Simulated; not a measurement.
# Hf2Au, r2SCAN: a self-consistent calculation at fixed positions

Program: an electronic-structure code (development build), plane waves with its own PAW datasets. The cell matches entry 1510176 of the Crystallography Open Database, at 1.036 times its volume per atom.

## Input

Lengths are in Å, energies in eV and positions fractional. Keys for the starting density, mixing and convergence are left out.

```yaml
crystal:
  lattice:
    - [0.0, 3.269267, 0.0]
    - [3.269267, 0.0, 0.0]
    - [1.634633, 1.634633, -5.871759]
  atoms:
    - { symbol: Hf, position: [0.34, 0.34, 0.32] }
    - { symbol: Hf, position: [0.66, 0.66, 0.68] }
    - { symbol: Au, position: [0.0, 0.0, 0.0] }
kpoints:
  mp_grid: { grid: [6, 6, 3], shift: [0.0, 0.0, 0.0] }
magnetization:
  spin_polarized: false
scf:
  occupations: { method: fermi_dirac, width: 0.0129 }
  lower_state_search: "off"
hamiltonian:
  pseudopotentials: { kind: paw }
  xc: r2scan
basis:
  ecutwfc: 500
```

## Result

- Free energy: -44630.9859 eV per cell, -14876.9953 eV per atom (its zero depends on the PAW datasets)
- Energy extrapolated to zero smearing: -44630.9853 eV per cell
- Valence electrons: 71
- k-points at the start of the run: 34
- Spin: not polarised

Electrons near each atom are the smooth valence density's integral over a sphere (radii in Å: Hf 1.40, Au 1.40). The spheres may overlap, only waves up to 11 Å⁻¹ are summed, and the values aren't ionic charges.

| Atom | Electrons |
|---|---|
| Hf 1 | 23.88 |
| Hf 2 | 23.88 |
| Au 3 | 17.99 |

Long-wave Fourier components of the smooth valence density, as its integral over the cell times exp(-iG·r), in electrons:

| h k l | d, Å | Re | Im |
|---|---|---|---|
| 0 0 1 | 5.872 | -3.09 | 0.00 |
| 0 1 0 | 3.150 | -6.90 | 0.00 |
| 0 1 1 | 3.150 | -6.90 | 0.00 |
| 1 0 0 | 3.150 | -6.90 | 0.00 |
| 1 0 1 | 3.150 | -6.90 | 0.00 |
| 0 0 2 | 2.936 | -10.2 | 0.00 |
| 0 1 2 | 2.509 | 39.8 | 0.00 |
| 0 1 -1 | 2.509 | 39.8 | 0.00 |
| 1 0 2 | 2.509 | 39.8 | 0.00 |
| 1 0 -1 | 2.509 | 39.8 | 0.00 |
| 1 1 1 | 2.312 | 37.0 | 0.00 |
| 1 -1 0 | 2.312 | 36.9 | 0.00 |
| 1 1 0 | 2.151 | -3.25 | 0.00 |
| 1 1 2 | 2.151 | -3.25 | 0.00 |

This state isn't known to be the ground state.
